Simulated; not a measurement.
# Sb3TePd2, PBE: a self-consistent calculation at fixed positions

Program: an electronic-structure code (development build), plane waves with its own PAW datasets. The cell is a slab in vacuum. It was generated, and needn't be a real material.

## Input

Lengths are in Å, energies in eV and positions fractional. Keys for the starting density, mixing and convergence are left out.

```yaml
crystal:
  lattice:
    - [5.738645, 0.0, 0.0]
    - [-0.052413, -4.604547, 0.0]
    - [0.0, 0.0, 19.75273363]
  atoms:
    - { symbol: Sb, position: [0.078288, 0.503659, 0.57743573] }
    - { symbol: Sb, position: [0.324784, 0.576391, 0.4518064] }
    - { symbol: Sb, position: [0.862978, 0.502464, 0.45212732] }
    - { symbol: Te, position: [0.564133, 0.065031, 0.56966616] }
    - { symbol: Pd, position: [0.12207, 0.969729, 0.50373083] }
    - { symbol: Pd, position: [0.587336, 0.033634, 0.42256427] }
kpoints:
  mp_grid: { grid: [3, 4, 1], shift: [0.0, 0.5, 0.0] }
magnetization:
  spin_polarized: false
scf:
  occupations: { method: fermi_dirac }
hamiltonian:
  pseudopotentials: { kind: paw }
  xc: pbe
basis:
  ecutwfc: 420
efield:
  axis: 3
  dipole_correction: true
```

## Result

- Free energy: -40377.0630 eV per cell, -6729.5105 eV per atom (its zero depends on the PAW datasets)
- Energy extrapolated to zero smearing: -40376.9945 eV per cell
- Valence electrons: 97
- k-points at the start of the run: 6
- Spin: not polarised

Electrons near each atom are the smooth valence density's integral over a sphere (radii in Å: Sb 1.40, Te 1.40, Pd 1.40). The spheres may overlap, only waves up to 11 Å⁻¹ are summed, and the values aren't ionic charges.

| Atom | Electrons |
|---|---|
| Sb 1 | 13.07 |
| Sb 2 | 13.32 |
| Sb 3 | 13.20 |
| Te 4 | 13.95 |
| Pd 5 | 17.48 |
| Pd 6 | 17.20 |

Long-wave Fourier components of the smooth valence density, as its integral over the cell times exp(-iG·r), in electrons:

| h k l | d, Å | Re | Im |
|---|---|---|---|
| 0 0 1 | 19.753 | -89.1 | -3.09 |
| 0 0 2 | 9.876 | 67.7 | 6.20 |
| 0 0 3 | 6.584 | -39.3 | -9.10 |
| 1 0 0 | 5.738 | -0.95 | -5.05 |
| 1 0 1 | 5.511 | 3.68 | 11.3 |
| 1 0 -1 | 5.511 | -4.45 | 0.01 |
| 1 0 2 | 4.962 | -2.91 | -16.8 |
| 1 0 -2 | 4.962 | 10.8 | 2.18 |
| 0 0 4 | 4.938 | 11.4 | 11.4 |
| 0 1 0 | 4.604 | 6.91 | 0.61 |
| 0 1 1 | 4.484 | -4.43 | -1.67 |
| 0 1 -1 | 4.484 | -8.51 | -0.60 |
| 1 0 3 | 4.326 | -1.00 | 19.7 |
| 1 0 -3 | 4.326 | -16.3 | -0.94 |

This state isn't known to be the ground state.
